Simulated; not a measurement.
# Sr2PdO3, PBE0: a self-consistent calculation at fixed positions

Program: an electronic-structure code (development build), plane waves with its own PAW datasets. The cell is strained, with displaced atoms. It was generated, and needn't be a real material.

## Input

Lengths are in Å, energies in eV and positions fractional. Keys for the starting density, mixing and convergence are left out.

```yaml
crystal:
  lattice:
    - [0.06856, 3.642962, -0.010367]
    - [4.138076, 0.076802, 0.093698]
    - [1.951796, 1.878662, -6.512467]
  atoms:
    - { symbol: Sr, position: [0.361294, 0.346692, 0.311018], spin: 0.0 }
    - { symbol: Sr, position: [0.681376, 0.577412, 0.720692], spin: 0.0 }
    - { symbol: Pd, position: [0.039671, 0.957116, 0.011455], spin: 1.0 }
    - { symbol: O, position: [0.967164, 0.492533, 0.03072], spin: 0.0 }
    - { symbol: O, position: [0.206443, 0.107817, 0.705291], spin: 0.0 }
    - { symbol: O, position: [0.831627, 0.843508, 0.296723], spin: 0.0 }
kpoints:
  mp_grid: { grid: [3, 3, 2], shift: [0, 0, 0] }
magnetization:
  spin_polarized: true
scf:
  occupations: { method: fermi_dirac, width: 0.1062 }
hamiltonian:
  pseudopotentials: { kind: paw }
  xc: pbe0
basis:
  ecutwfc: 420
```

## Result

The hybrid ran on the mesh above. Its free energy and density were then corrected to a 5×5×3 mesh, by adding the change that a PBE run showed between the two meshes.

- Free energy: -15773.9671 eV per cell, -2628.9945 eV per atom (its zero depends on the PAW datasets)
- Valence electrons: 56
- k-points at the start of the run: 10
- Spin: collinear, with every site's spin moment under 0.01 μB

Electrons near each atom are the smooth valence density's integral over a sphere (radii in Å: Sr 1.40, Pd 1.40, O 0.95). The spheres may overlap, only waves up to 11 Å⁻¹ are summed, and the values aren't ionic charges.

| Atom | Electrons |
|---|---|
| Sr 1 | 8.05 |
| Sr 2 | 8.00 |
| Pd 3 | 17.83 |
| O 4 | 5.71 |
| O 5 | 5.66 |
| O 6 | 5.70 |

Long-wave Fourier components of the smooth valence density, as the integral over the cell of the density times exp(-iG·r), in electrons:

| h k l | d, Å | Re | Im |
|---|---|---|---|
| 0 0 1 | 6.549 | 14.1 | -1.82 |
| 0 1 0 | 3.994 | 6.26 | 2.32 |
| 0 1 1 | 3.890 | 8.50 | 3.57 |
| 1 0 1 | 3.514 | 17.8 | -3.25 |
| 1 0 0 | 3.502 | 15.2 | -1.84 |
| 0 0 2 | 3.275 | -0.01 | -1.71 |
| 0 1 -1 | 3.072 | 5.94 | 4.19 |
| 0 1 2 | 2.935 | 7.40 | 2.08 |
| 1 0 2 | 2.806 | 14.4 | -6.49 |
| 1 0 -1 | 2.787 | 14.2 | 0.44 |
| 1 1 1 | 2.784 | 23.5 | -0.60 |
| 1 -1 0 | 2.682 | 19.7 | -10.8 |
| 1 1 0 | 2.586 | 1.46 | -1.11 |
| 1 1 2 | 2.539 | 1.77 | -0.48 |

This state isn't known to be the ground state.
